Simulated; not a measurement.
# O8Co2Ag4Sn2, r2SCAN: a self-consistent calculation at fixed positions

Program: an electronic-structure code (development build), plane waves with its own PAW datasets. The cell is a known structure type with other elements put in, then strained and with its atoms displaced. It was generated, and needn't be a real material.

## Input

Lengths are in Å, energies in eV and positions fractional. Keys for the starting density, mixing and convergence are left out.

```yaml
crystal:
  lattice:
    - [6.945719, -0.012461, -0.040492]
    - [-0.009809, 5.605968, -0.003133]
    - [-0.008239, -0.003113, 5.379544]
  atoms:
    - { symbol: O, position: [0.281168, 0.760888, 0.308511] }
    - { symbol: O, position: [0.773118, 0.235601, 0.851421] }
    - { symbol: Co, position: [0.999435, 0.218849, 0.001286] }
    - { symbol: Co, position: [0.503168, 0.810426, 0.492178] }
    - { symbol: O, position: [0.731351, 0.638239, 0.441995] }
    - { symbol: O, position: [0.24475, 0.365189, 0.929614] }
    - { symbol: O, position: [0.539842, 0.115287, 0.382399] }
    - { symbol: O, position: [0.033191, 0.888966, 0.90181] }
    - { symbol: Ag, position: [0.738723, 0.673039, 0.027052] }
    - { symbol: Ag, position: [0.25184, 0.307907, 0.497003] }
    - { symbol: Sn, position: [0.248606, 0.709571, 0.997795] }
    - { symbol: Sn, position: [0.767352, 0.333551, 0.505701] }
    - { symbol: O, position: [0.927938, 0.170367, 0.334563] }
    - { symbol: O, position: [0.428628, 0.808848, 0.828549] }
    - { symbol: Ag, position: [0.491194, 0.209268, 0.005897] }
    - { symbol: Ag, position: [0.979217, 0.797271, 0.523458] }
kpoints:
  mp_grid: { grid: [3, 3, 4], shift: [0.0, 0.0, 0.5] }
magnetization:
  spin_polarized: false
scf:
  occupations: { method: cold, width: 0.1009 }
  lower_state_search: "off"
hamiltonian:
  pseudopotentials: { kind: paw }
  xc: r2scan
basis:
  ecutwfc: 500
```

## Result

- Free energy: -57286.5621 eV per cell, -3580.4101 eV per atom (its zero depends on the PAW datasets)
- Energy extrapolated to zero smearing: -57286.5562 eV per cell
- Valence electrons: 186
- k-points at the start of the run: 18
- Spin: not polarised

Electrons near each atom are the smooth valence density's integral over a sphere (radii in Å: O 0.95, Co 1.39, Ag 1.40, Sn 1.40). The spheres may overlap, only waves up to 11 Å⁻¹ are summed, and the values aren't ionic charges.

| Atom | Electrons |
|---|---|
| O 1 | 5.92 |
| O 2 | 5.80 |
| Co 3 | 17.46 |
| Co 4 | 17.51 |
| O 5 | 5.95 |
| O 6 | 5.79 |
| O 7 | 5.72 |
| O 8 | 5.78 |
| Ag 9 | 17.94 |
| Ag 10 | 17.89 |
| Sn 11 | 14.45 |
| Sn 12 | 13.78 |
| O 13 | 5.91 |
| O 14 | 5.99 |
| Ag 15 | 18.36 |
| Ag 16 | 18.29 |

Long-wave Fourier components of the smooth valence density, as its integral over the cell times exp(-iG·r), in electrons:

| h k l | d, Å | Re | Im |
|---|---|---|---|
| 1 0 0 | 6.946 | -0.82 | 1.78 |
| 0 1 0 | 5.606 | 2.25 | -0.31 |
| 0 0 1 | 5.379 | 1.39 | -2.33 |
| 1 -1 0 | 4.370 | 2.94 | 0.83 |
| 1 1 0 | 4.355 | -4.96 | -6.92 |
| 1 0 -1 | 4.268 | -1.11 | -5.22 |
| 1 0 1 | 4.238 | 3.62 | 1.91 |
| 0 1 -1 | 3.884 | -1.57 | -12.8 |
| 0 1 1 | 3.879 | -2.32 | -12.3 |
| 2 0 0 | 3.473 | 4.52 | 10.1 |
| 1 -1 -1 | 3.398 | -0.56 | -1.74 |
| 1 1 -1 | 3.394 | 12.1 | -4.93 |
| 1 -1 1 | 3.386 | 0.67 | -0.94 |
| 1 1 1 | 3.376 | 5.13 | 2.16 |

This state isn't known to be the ground state.
